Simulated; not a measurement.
# BiK3F6, Hartree-Fock: a self-consistent calculation at fixed positions

Program: an electronic-structure code (development build), plane waves with its own PAW datasets. The cell is a known structure type with other elements put in, then strained and with its atoms displaced. It was generated, and needn't be a real material.

## Input

Lengths are in Å, energies in eV and positions fractional. Keys for the starting density, mixing and convergence are left out.

```yaml
crystal:
  lattice:
    - [0.010803, 4.782534, 4.645051]
    - [4.730026, 0.038282, 4.617572]
    - [4.792719, 4.817748, -0.024411]
  atoms:
    - { symbol: Bi, position: [0.002619, 0.997338, 0.010112] }
    - { symbol: K, position: [0.492448, 0.549308, 0.465885] }
    - { symbol: F, position: [0.730846, 0.220946, 0.205144] }
    - { symbol: F, position: [0.235368, 0.788704, 0.254176] }
    - { symbol: F, position: [0.162802, 0.804421, 0.767474] }
    - { symbol: F, position: [0.760292, 0.215584, 0.797992] }
    - { symbol: F, position: [0.162493, 0.293974, 0.80181] }
    - { symbol: F, position: [0.721314, 0.785938, 0.230987] }
    - { symbol: K, position: [0.289549, 0.293922, 0.207273] }
    - { symbol: K, position: [0.733513, 0.728575, 0.790629] }
kpoints:
  mp_grid: { grid: [2, 2, 2], shift: [0, 0, 0] }
magnetization:
  spin_polarized: false
scf:
  occupations: { method: methfessel_paxton, width: 0.0999 }
hamiltonian:
  pseudopotentials: { kind: paw }
  xc: hf
basis:
  ecutwfc: 420
```

## Result

The hybrid ran on the mesh above. Its free energy and density were then corrected to a 4×4×3 mesh, by adding the change that a PBE run showed between the two meshes.

- Free energy: -21631.6619 eV per cell, -2163.1662 eV per atom (its zero depends on the PAW datasets)
- Valence electrons: 84
- k-points at the start of the run: 8
- Spin: not polarised

Electrons near each atom are the smooth valence density's integral over a sphere (radii in Å: Bi 1.40, K 1.40, F 0.96). The spheres may overlap, only waves up to 11 Å⁻¹ are summed, and the values aren't ionic charges.

| Atom | Electrons |
|---|---|
| Bi 1 | 12.68 |
| K 2 | 7.99 |
| F 3 | 6.87 |
| F 4 | 6.84 |
| F 5 | 6.85 |
| F 6 | 6.82 |
| F 7 | 6.83 |
| F 8 | 6.85 |
| K 9 | 7.77 |
| K 10 | 7.76 |

Long-wave Fourier components of the smooth valence density, as its integral over the cell times exp(-iG·r), in electrons:

| h k l | d, Å | Re | Im |
|---|---|---|---|
| 0 0 1 | 5.503 | 15.6 | -2.65 |
| 1 1 1 | 5.465 | 7.95 | 0.52 |
| 1 0 0 | 5.450 | 7.93 | 1.39 |
| 0 1 0 | 5.408 | 7.98 | 2.48 |
| 1 0 1 | 4.781 | 16.1 | 12.5 |
| 0 1 1 | 4.755 | 17.5 | -7.14 |
| 1 1 0 | 4.643 | 17.9 | 1.90 |
| 1 1 2 | 3.398 | 15.5 | -3.40 |
| 1 -1 0 | 3.346 | 13.3 | 3.61 |
| 1 0 -1 | 3.341 | 15.4 | -6.90 |
| 2 1 1 | 3.332 | 10.9 | 1.89 |
| 0 1 -1 | 3.329 | 12.3 | -4.59 |
| 1 2 1 | 3.304 | 13.7 | -6.26 |
| 1 0 2 | 2.888 | 0.64 | -0.64 |

This state isn't known to be the ground state.
